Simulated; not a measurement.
# Pt4Na2, PBE with spin-orbit coupling: a self-consistent calculation at fixed positions

Program: an electronic-structure code (development build), plane waves with its own PAW datasets. The cell is strained, with displaced atoms. It was generated, and needn't be a real material.

## Input

Lengths are in Å, energies in eV and positions fractional. Keys for the starting density, mixing and convergence are left out.

```yaml
crystal:
  lattice:
    - [0.066472, 3.458414, 3.666769]
    - [3.796625, 0.015034, 3.718207]
    - [3.884107, 3.597335, -0.072449]
  atoms:
    - { symbol: Pt, position: [0.429335, 0.535419, 0.518419] }
    - { symbol: Pt, position: [0.002658, 0.492642, 0.492075] }
    - { symbol: Pt, position: [0.499063, 0.550976, 0.936417] }
    - { symbol: Pt, position: [0.511535, 0.024757, 0.51741] }
    - { symbol: Na, position: [0.08111, 0.139743, 0.115657] }
    - { symbol: Na, position: [0.8682, 0.89966, 0.842563] }
kpoints:
  mp_grid: { grid: [4, 4, 4], shift: [0.0, 0.0, 0.0] }
magnetization:
  noncollinear: true
  spin_orbit: true
scf:
  occupations: { method: fermi_dirac, width: 0.0137 }
hamiltonian:
  pseudopotentials: { kind: paw_fr }
  xc: pbe
basis:
  ecutwfc: 420
```

## Result

- Free energy: -53203.0534 eV per cell, -8867.1756 eV per atom (its zero depends on the PAW datasets)
- Energy extrapolated to zero smearing: -53203.0522 eV per cell
- Valence electrons: 90
- k-points at the start of the run: 36
- Spin: spinor wavefunctions, with every site's spin moment under 0.01 μB

Electrons near each atom are the smooth valence density's integral over a sphere (radii in Å: Pt 1.40, Na 1.40). The spheres may overlap, only waves up to 11 Å⁻¹ are summed, and the values aren't ionic charges.

| Atom | Electrons |
|---|---|
| Pt 1 | 17.34 |
| Pt 2 | 17.35 |
| Pt 3 | 17.30 |
| Pt 4 | 17.35 |
| Na 5 | 8.49 |
| Na 6 | 8.54 |

Long-wave Fourier components of the smooth valence density, as its integral over the cell times exp(-iG·r), in electrons:

| h k l | d, Å | Re | Im |
|---|---|---|---|
| 0 0 1 | 4.366 | -19.1 | 9.18 |
| 1 1 1 | 4.250 | 17.1 | -5.40 |
| 0 1 0 | 4.229 | -15.7 | 3.25 |
| 1 0 0 | 4.145 | -14.3 | -3.30 |
| 0 1 1 | 3.804 | -0.91 | -0.70 |
| 1 1 0 | 3.727 | 1.53 | 1.45 |
| 1 0 1 | 3.517 | 0.75 | -3.36 |
| 1 0 -1 | 2.668 | 11.6 | 10.2 |
| 1 2 1 | 2.656 | -13.2 | -5.13 |
| 1 1 2 | 2.638 | -12.0 | 3.58 |
| 0 1 -1 | 2.602 | 14.1 | 2.50 |
| 1 -1 0 | 2.530 | 9.25 | 11.7 |
| 2 1 1 | 2.515 | -11.8 | 4.10 |
| 0 1 2 | 2.311 | -23.9 | -5.61 |

This state isn't known to be the ground state.
